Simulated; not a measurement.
# Cu2Sc2O4, PBE: a self-consistent calculation at fixed positions

Program: an electronic-structure code (development build), plane waves with its own PAW datasets. The cell is strained, with displaced atoms. It was generated, and needn't be a real material.

## Input

Lengths are in Å, energies in eV and positions fractional. Keys for the starting density, mixing and convergence are left out.

```yaml
crystal:
  lattice:
    - [3.23372, 0.003143, -0.007298]
    - [1.619532, 2.802472, -0.00768]
    - [-0.025888, -0.016507, 11.439762]
  atoms:
    - { symbol: Cu, position: [0.672983, 0.65691, 0.249641] }
    - { symbol: Cu, position: [0.339848, 0.33237, 0.748627] }
    - { symbol: Sc, position: [0.006682, 0.995409, 0.997237] }
    - { symbol: Sc, position: [0.990119, 0.998123, 0.499864] }
    - { symbol: O, position: [0.66254, 0.664331, 0.087962] }
    - { symbol: O, position: [0.333323, 0.339051, 0.591374] }
    - { symbol: O, position: [0.667731, 0.661336, 0.412601] }
    - { symbol: O, position: [0.330118, 0.328862, 0.910802] }
kpoints:
  mp_grid: { grid: [6, 6, 2], shift: [0.5, 0.0, 0.5] }
magnetization:
  spin_polarized: false
scf:
  occupations: { method: fermi_dirac }
  lower_state_search: "off"
hamiltonian:
  pseudopotentials: { kind: paw }
  xc: pbe
basis:
  ecutwfc: 420
```

## Result

- Free energy: -19800.7370 eV per cell, -2475.0921 eV per atom (its zero depends on the PAW datasets)
- Energy extrapolated to zero smearing: -19800.7370 eV per cell
- Valence electrons: 84
- k-points at the start of the run: 36
- Spin: not polarised

Electrons near each atom are the smooth valence density's integral over a sphere (radii in Å: Cu 1.40, Sc 1.40, O 0.95). The spheres may overlap, only waves up to 11 Å⁻¹ are summed, and the values aren't ionic charges.

| Atom | Electrons |
|---|---|
| Cu 1 | 18.88 |
| Cu 2 | 19.03 |
| Sc 3 | 9.94 |
| Sc 4 | 9.93 |
| O 5 | 5.76 |
| O 6 | 5.78 |
| O 7 | 5.76 |
| O 8 | 5.77 |

Long-wave Fourier components of the smooth valence density, as its integral over the cell times exp(-iG·r), in electrons:

| h k l | d, Å | Re | Im |
|---|---|---|---|
| 0 0 1 | 11.440 | -0.08 | 0.34 |
| 0 0 2 | 5.720 | -6.99 | -0.15 |
| 0 0 3 | 3.813 | 0.45 | 0.32 |
| 0 0 4 | 2.860 | 29.9 | 1.25 |
| 1 1 0 | 2.803 | -9.96 | 0.27 |
| 0 1 0 | 2.801 | -11.7 | -0.34 |
| 1 0 0 | 2.798 | -10.9 | 0.60 |
| 1 1 -1 | 2.726 | 32.0 | -0.83 |
| 0 1 -1 | 2.722 | -31.0 | -0.80 |
| 1 0 -1 | 2.720 | -31.7 | 0.24 |
| 1 1 1 | 2.719 | -32.3 | -0.72 |
| 0 1 1 | 2.719 | 31.5 | 1.02 |
| 1 0 1 | 2.717 | 31.7 | -1.46 |
| 1 1 -2 | 2.522 | 19.7 | -0.08 |

This state isn't known to be the ground state.
